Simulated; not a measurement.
# PbTiO3, a composed functional: a self-consistent calculation at fixed positions

Program: an electronic-structure code (development build), plane waves with its own PAW datasets. The cell is strained, with displaced atoms. It was generated, and needn't be a real material.

## Input

Lengths are in Å, energies in eV and positions fractional. Keys for the starting density, mixing and convergence are left out.

```yaml
crystal:
  lattice:
    - [3.980832, 0.062596, -0.075461]
    - [0.062596, 3.999614, 0.007759]
    - [-0.075461, 0.007759, 3.889632]
  atoms:
    - { symbol: Pb, position: [0.00602, 0.999326, 0.001596] }
    - { symbol: Ti, position: [0.517252, 0.502224, 0.493988] }
    - { symbol: O, position: [0.053041, 0.516923, 0.55152] }
    - { symbol: O, position: [0.505079, 0.014324, 0.532648] }
    - { symbol: O, position: [0.516364, 0.476491, 0.003035] }
kpoints:
  mp_grid: { grid: [3, 3, 3], shift: [0, 0, 0] }
magnetization:
  spin_polarized: false
scf:
  occupations: { method: fermi_dirac }
hamiltonian:
  pseudopotentials: { kind: paw }
  xc: { exchange: pbesol, correlation: pbesol, exx: { coeff: 0.354 } }
basis:
  ecutwfc: 420
```

## Result

The hybrid ran on the mesh above. Its free energy and density were then corrected to a 5×5×5 mesh, by adding the change that a PBEsol run showed between the two meshes.

- Free energy: -15993.3231 eV per cell, -3198.6646 eV per atom (its zero depends on the PAW datasets)
- Valence electrons: 44
- k-points at the start of the run: 14
- Spin: not polarised

Electrons near each atom are the smooth valence density's integral over a sphere (radii in Å: Pb 1.40, Ti 1.40, O 0.95). The spheres may overlap, only waves up to 11 Å⁻¹ are summed, and the values aren't ionic charges.

| Atom | Electrons |
|---|---|
| Pb 1 | 11.74 |
| Ti 2 | 11.77 |
| O 3 | 5.74 |
| O 4 | 5.73 |
| O 5 | 5.76 |

Long-wave Fourier components of the smooth valence density, as the integral over the cell of the density times exp(-iG·r), in electrons:

| h k l | d, Å | Re | Im |
|---|---|---|---|
| 0 1 0 | 3.998 | -4.23 | -0.53 |
| 1 0 0 | 3.977 | -4.53 | -0.47 |
| 0 0 1 | 3.888 | -3.90 | 2.15 |
| 1 1 0 | 2.865 | 9.87 | 1.57 |
| 1 0 -1 | 2.835 | 9.24 | 0.02 |
| 0 1 1 | 2.794 | 9.04 | -0.98 |
| 0 1 -1 | 2.780 | 9.16 | -0.51 |
| 1 -1 0 | 2.776 | 9.11 | -1.25 |
| 1 0 1 | 2.728 | 9.79 | 1.34 |
| 1 1 -1 | 2.333 | 11.0 | 0.86 |
| 1 -1 -1 | 2.292 | 10.5 | 1.02 |
| 1 1 1 | 2.280 | 9.44 | -3.36 |
| 1 -1 1 | 2.228 | 9.59 | -3.27 |
| 0 2 0 | 1.999 | 17.9 | -0.40 |

This state isn't known to be the ground state.
